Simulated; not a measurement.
# BiNa2, PBE0: a self-consistent calculation at fixed positions

Program: an electronic-structure code (development build), plane waves with its own PAW datasets. The cell is a known structure type with other elements put in, then strained and with its atoms displaced. It was generated, and needn't be a real material.

## Input

Lengths are in Å, energies in eV and positions fractional. Keys for the starting density, mixing and convergence are left out.

```yaml
crystal:
  lattice:
    - [4.023669, -0.050317, -0.021964]
    - [-2.05541, 3.524575, 0.049967]
    - [-0.032444, 0.066495, 5.975736]
  atoms:
    - { symbol: Bi, position: [0.014473, 0.012302, 0.002389] }
    - { symbol: Na, position: [0.296997, 0.642521, 0.210693] }
    - { symbol: Na, position: [0.690531, 0.356956, 0.809908] }
kpoints:
  mp_grid: { grid: [3, 3, 2], shift: [0, 0, 0] }
magnetization:
  spin_polarized: false
scf:
  occupations: { method: fermi_dirac, width: 0.0486 }
hamiltonian:
  pseudopotentials: { kind: paw }
  xc: pbe0
basis:
  ecutwfc: 420
```

## Result

The hybrid ran on the mesh above. Its free energy and density were then corrected to a 5×5×3 mesh, by adding the change that a PBE run showed between the two meshes.

- Free energy: -15368.5708 eV per cell, -5122.8569 eV per atom (its zero depends on the PAW datasets)
- Valence electrons: 33
- k-points at the start of the run: 10
- Spin: not polarised

Electrons near each atom are the smooth valence density's integral over a sphere (radii in Å: Bi 1.40, Na 1.40). The spheres may overlap, only waves up to 11 Å⁻¹ are summed, and the values aren't ionic charges.

| Atom | Electrons |
|---|---|
| Bi 1 | 13.15 |
| Na 2 | 8.63 |
| Na 3 | 8.68 |

Long-wave Fourier components of the smooth valence density, as its integral over the cell times exp(-iG·r), in electrons:

| h k l | d, Å | Re | Im |
|---|---|---|---|
| 0 0 1 | 5.974 | 17.7 | -0.52 |
| 1 -1 0 | 3.525 | 1.86 | -0.41 |
| 0 1 0 | 3.498 | 0.54 | -0.73 |
| 1 0 0 | 3.450 | 4.58 | -1.02 |
| 1 -1 -1 | 3.063 | -4.86 | -1.31 |
| 0 1 1 | 3.048 | 15.3 | -1.20 |
| 1 -1 1 | 3.009 | 16.3 | -0.46 |
| 1 0 1 | 2.990 | -5.43 | -0.49 |
| 0 1 -1 | 2.990 | -4.56 | -1.31 |
| 0 0 2 | 2.987 | -2.98 | 1.15 |
| 1 0 -1 | 2.986 | 18.3 | 0.49 |
| 1 -1 -2 | 2.302 | 4.78 | -0.03 |
| 0 1 2 | 2.297 | 16.6 | -2.02 |
| 1 0 2 | 2.261 | 2.02 | -0.34 |

This state isn't known to be the ground state.
